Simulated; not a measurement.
# Pt2Na6, HSE06: a self-consistent calculation at fixed positions

Program: an electronic-structure code (development build), plane waves with its own PAW datasets. The cell is a known structure type with other elements put in, at an estimated volume. It was generated, and needn't be a real material.

## Input

Lengths are in Å, energies in eV and positions fractional. Keys for the starting density, mixing and convergence are left out.

```yaml
crystal:
  lattice:
    - [4.814472, 0.0, 0.0]
    - [-2.407236, 4.169456, 0.0]
    - [0.0, 0.0, 8.511506]
  atoms:
    - { symbol: Pt, position: [0.3333, 0.6667, 0.25] }
    - { symbol: Pt, position: [0.6666, 0.3333, 0.75] }
    - { symbol: Na, position: [0.0, 0.0, 0.25] }
    - { symbol: Na, position: [0.0, 0.0, 0.75] }
    - { symbol: Na, position: [0.3333, 0.6667, 0.583] }
    - { symbol: Na, position: [0.6666, 0.3333, 0.083] }
    - { symbol: Na, position: [0.3333, 0.6667, 0.917] }
    - { symbol: Na, position: [0.6667, 0.3334, 0.417] }
kpoints:
  mp_grid: { grid: [3, 3, 1], shift: [0, 0, 0] }
magnetization:
  spin_polarized: false
scf:
  occupations: { method: fermi_dirac, width: 0.013 }
hamiltonian:
  pseudopotentials: { kind: paw }
  xc: hse06
basis:
  ecutwfc: 420
```

## Result

The hybrid ran on the mesh above. Its free energy and density were then corrected to a 4×4×2 mesh, by adding the change that a PBE run showed between the two meshes.

- Free energy: -33969.8791 eV per cell, -4246.2349 eV per atom (its zero depends on the PAW datasets)
- Valence electrons: 90
- k-points at the start of the run: 5
- Spin: not polarised

Electrons near each atom are the smooth valence density's integral over a sphere (radii in Å: Pt 1.40, Na 1.40). The spheres may overlap, only waves up to 11 Å⁻¹ are summed, and the values aren't ionic charges.

| Atom | Electrons |
|---|---|
| Pt 1 | 17.00 |
| Pt 2 | 17.00 |
| Na 3 | 8.44 |
| Na 4 | 8.44 |
| Na 5 | 8.38 |
| Na 6 | 8.38 |
| Na 7 | 8.38 |
| Na 8 | 8.38 |

Long-wave Fourier components of the smooth valence density, as its integral over the cell times exp(-iG·r), in electrons:

| h k l | d, Å | Re | Im |
|---|---|---|---|
| 0 0 2 | 4.256 | -28.0 | 0.00 |
| 0 1 0 | 4.170 | -14.0 | 0.00 |
| 1 0 0 | 4.170 | -14.0 | -0.01 |
| 1 -1 0 | 4.170 | -14.0 | -0.01 |
| 0 1 1 | 3.744 | 10.2 | 0.00 |
| 0 1 -1 | 3.744 | -10.2 | 0.00 |
| 1 0 1 | 3.744 | -10.2 | -0.01 |
| 1 0 -1 | 3.744 | 10.2 | 0.00 |
| 1 -1 1 | 3.744 | 10.2 | 0.00 |
| 1 -1 -1 | 3.744 | -10.2 | 0.00 |
| 0 1 2 | 2.978 | -9.12 | 0.00 |
| 0 1 -2 | 2.978 | -9.12 | 0.00 |
| 1 0 2 | 2.978 | -9.12 | 0.01 |
| 1 0 -2 | 2.978 | -9.11 | 0.00 |

This state isn't known to be the ground state.
